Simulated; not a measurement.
# Si3CuHf2, r2SCAN: a self-consistent calculation at fixed positions

Program: an electronic-structure code (development build), plane waves with its own PAW datasets. The cell is a known structure type with other elements put in, at an estimated volume. It was generated, and needn't be a real material.

## Input

Lengths are in Å, energies in eV and positions fractional. Keys for the starting density, mixing and convergence are left out.

```yaml
crystal:
  lattice:
    - [3.500637, 0.0, 0.0]
    - [0.0, 3.500637, 0.0]
    - [0.0, 0.0, 7.672104]
  atoms:
    - { symbol: Si, position: [0.5, 0.5, 0.0] }
    - { symbol: Cu, position: [0.0, 0.0, 0.0] }
    - { symbol: Hf, position: [0.0, 0.5, 0.734] }
    - { symbol: Hf, position: [0.5, 0.0, 0.266] }
    - { symbol: Si, position: [0.0, 0.5, 0.382] }
    - { symbol: Si, position: [0.5, 0.0, 0.618] }
kpoints:
  mp_grid: { grid: [5, 5, 3], shift: [0.5, 0.5, 0.0] }
magnetization:
  spin_polarized: false
scf:
  occupations: { method: gaussian, width: 0.0211 }
  lower_state_search: "off"
hamiltonian:
  pseudopotentials: { kind: paw }
  xc: r2scan
basis:
  ecutwfc: 500
```

## Result

- Free energy: -40014.0682 eV per cell, -6669.0114 eV per atom (its zero depends on the PAW datasets)
- Energy extrapolated to zero smearing: -40014.0680 eV per cell
- Valence electrons: 83
- k-points at the start of the run: 12
- Spin: not polarised

Electrons near each atom are the smooth valence density's integral over a sphere (radii in Å: Si 1.40, Cu 1.40, Hf 1.40). The spheres may overlap, only waves up to 11 Å⁻¹ are summed, and the values aren't ionic charges.

| Atom | Electrons |
|---|---|
| Si 1 | 3.71 |
| Cu 2 | 18.95 |
| Hf 3 | 24.29 |
| Hf 4 | 24.29 |
| Si 5 | 3.58 |
| Si 6 | 3.58 |

Long-wave Fourier components of the smooth valence density, as its integral over the cell times exp(-iG·r), in electrons:

| h k l | d, Å | Re | Im |
|---|---|---|---|
| 0 0 1 | 7.672 | 11.7 | 0.00 |
| 0 0 2 | 3.836 | -21.2 | 0.00 |
| 0 1 0 | 3.501 | 13.9 | 0.00 |
| 1 0 0 | 3.501 | 13.9 | 0.00 |
| 0 1 1 | 3.185 | 13.6 | -34.2 |
| 0 1 -1 | 3.185 | 13.6 | 34.2 |
| 1 0 1 | 3.185 | 13.6 | 34.2 |
| 1 0 -1 | 3.185 | 13.6 | -34.2 |
| 0 1 2 | 2.586 | 12.9 | 4.97 |
| 0 1 -2 | 2.586 | 12.9 | -4.97 |
| 1 0 2 | 2.586 | 12.9 | -4.97 |
| 1 0 -2 | 2.586 | 12.9 | 4.97 |
| 0 0 3 | 2.557 | 24.1 | 0.00 |
| 1 1 0 | 2.475 | -17.3 | 0.00 |

This state isn't known to be the ground state.
